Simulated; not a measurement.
# Cs2SbAgCl6, PBE: a self-consistent calculation at fixed positions

Program: an electronic-structure code (development build), plane waves with its own PAW datasets. The cell is strained, with displaced atoms. It was generated, and needn't be a real material.

## Input

Lengths are in Å, energies in eV and positions fractional. Keys for the starting density, mixing and convergence are left out.

```yaml
crystal:
  lattice:
    - [-0.063141, 5.479375, 5.539065]
    - [5.1597, 0.09809, 5.377833]
    - [5.194238, 5.352681, 0.063553]
  atoms:
    - { symbol: Cs, position: [0.284979, 0.228375, 0.250331] }
    - { symbol: Cs, position: [0.740688, 0.761865, 0.72826] }
    - { symbol: Sb, position: [0.018749, 0.0001, 0.989984] }
    - { symbol: Ag, position: [0.491891, 0.504372, 0.530168] }
    - { symbol: Cl, position: [0.746779, 0.224422, 0.242624] }
    - { symbol: Cl, position: [0.256848, 0.783531, 0.210768] }
    - { symbol: Cl, position: [0.264769, 0.716751, 0.760421] }
    - { symbol: Cl, position: [0.752991, 0.24534, 0.764919] }
    - { symbol: Cl, position: [0.260038, 0.229071, 0.768393] }
    - { symbol: Cl, position: [0.745761, 0.758033, 0.253416] }
kpoints:
  mp_grid: { grid: [3, 3, 3], shift: [0.0, 0.5, 0.0] }
magnetization:
  spin_polarized: false
scf:
  occupations: { method: fermi_dirac }
  lower_state_search: "off"
hamiltonian:
  pseudopotentials: { kind: paw }
  xc: pbe
basis:
  ecutwfc: 420
```

## Result

- Free energy: -31905.9246 eV per cell, -3190.5925 eV per atom (its zero depends on the PAW datasets)
- Energy extrapolated to zero smearing: -31905.9245 eV per cell
- Valence electrons: 94
- k-points at the start of the run: 14
- Spin: not polarised

Electrons near each atom are the smooth valence density's integral over a sphere (radii in Å: Cs 1.40, Sb 1.40, Ag 1.40, Cl 1.28). The spheres may overlap, only waves up to 11 Å⁻¹ are summed, and the values aren't ionic charges.

| Atom | Electrons |
|---|---|
| Cs 1 | 6.68 |
| Cs 2 | 6.68 |
| Sb 3 | 12.91 |
| Ag 4 | 17.98 |
| Cl 5 | 6.23 |
| Cl 6 | 6.24 |
| Cl 7 | 6.30 |
| Cl 8 | 6.23 |
| Cl 9 | 6.23 |
| Cl 10 | 6.20 |

Long-wave Fourier components of the smooth valence density, as its integral over the cell times exp(-iG·r), in electrons:

| h k l | d, Å | Re | Im |
|---|---|---|---|
| 1 0 0 | 6.288 | -7.61 | -2.09 |
| 1 1 1 | 6.189 | -1.22 | 2.39 |
| 0 0 1 | 6.098 | -1.67 | 4.03 |
| 0 1 0 | 6.045 | -0.69 | 0.41 |
| 1 1 0 | 5.422 | 27.5 | -0.37 |
| 1 0 1 | 5.364 | 27.9 | -4.80 |
| 0 1 1 | 5.208 | 27.5 | -6.39 |
| 2 1 1 | 3.895 | 24.0 | -1.76 |
| 1 0 -1 | 3.791 | 23.3 | -0.86 |
| 1 -1 0 | 3.745 | 23.9 | -0.05 |
| 0 1 -1 | 3.736 | 24.1 | 3.58 |
| 1 1 2 | 3.727 | 23.3 | -6.69 |
| 1 2 1 | 3.722 | 24.1 | -6.98 |
| 2 1 0 | 3.311 | -4.89 | -3.29 |

This state isn't known to be the ground state.
